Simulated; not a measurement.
# Ca, PBE with spin-orbit coupling: a self-consistent calculation at fixed positions

Program: an electronic-structure code (development build), plane waves with its own PAW datasets. The cell matches entry 9012731 of the Crystallography Open Database, at 0.965 times its volume per atom.

## Input

Lengths are in Å, energies in eV and positions fractional. Keys for the starting density, mixing and convergence are left out.

```yaml
crystal:
  lattice:
    - [0.0, 2.76717066, 2.76717066]
    - [2.76717066, 0.0, 2.76717066]
    - [2.76717066, 2.76717066, 0.0]
  atoms:
    - { symbol: Ca, position: [0.0, 0.0, 0.0] }
kpoints:
  mp_grid: { grid: [6, 6, 6], shift: [0.0, 0.0, 0.0] }
magnetization:
  noncollinear: true
  spin_orbit: true
scf:
  occupations: { method: fermi_dirac }
hamiltonian:
  pseudopotentials: { kind: paw_fr }
  xc: pbe
basis:
  ecutwfc: 420
```

## Result

- Free energy: -1816.9055 eV per cell, -1816.9055 eV per atom (its zero depends on the PAW datasets)
- Energy extrapolated to zero smearing: -1816.8779 eV per cell
- Valence electrons: 10
- k-points at the start of the run: 16
- Spin: spinor wavefunctions, with every site's spin moment under 0.01 μB

Electrons near each atom are the smooth valence density's integral over a sphere (radii in Å: Ca 1.40). The spheres may overlap, only waves up to 11 Å⁻¹ are summed, and the values aren't ionic charges.

| Atom | Electrons |
|---|---|
| Ca 1 | 8.33 |

Long-wave Fourier components of the smooth valence density, as its integral over the cell times exp(-iG·r), in electrons:

| h k l | d, Å | Re | Im |
|---|---|---|---|
| 0 0 1 | 3.195 | 5.78 | 0.00 |
| 0 1 0 | 3.195 | 5.78 | 0.00 |
| 1 0 0 | 3.195 | 5.78 | 0.00 |
| 1 1 1 | 3.195 | 5.78 | 0.00 |
| 0 1 1 | 2.767 | 5.23 | 0.00 |
| 1 0 1 | 2.767 | 5.23 | 0.00 |
| 1 1 0 | 2.767 | 5.23 | 0.00 |
| 0 1 -1 | 1.957 | 3.51 | 0.00 |
| 1 0 -1 | 1.957 | 3.51 | 0.00 |
| 1 1 2 | 1.957 | 3.51 | 0.00 |
| 1 2 1 | 1.957 | 3.51 | 0.00 |
| 1 -1 0 | 1.957 | 3.51 | 0.00 |
| 2 1 1 | 1.957 | 3.51 | 0.00 |
| 0 1 2 | 1.669 | 2.61 | 0.00 |

This state isn't known to be the ground state.
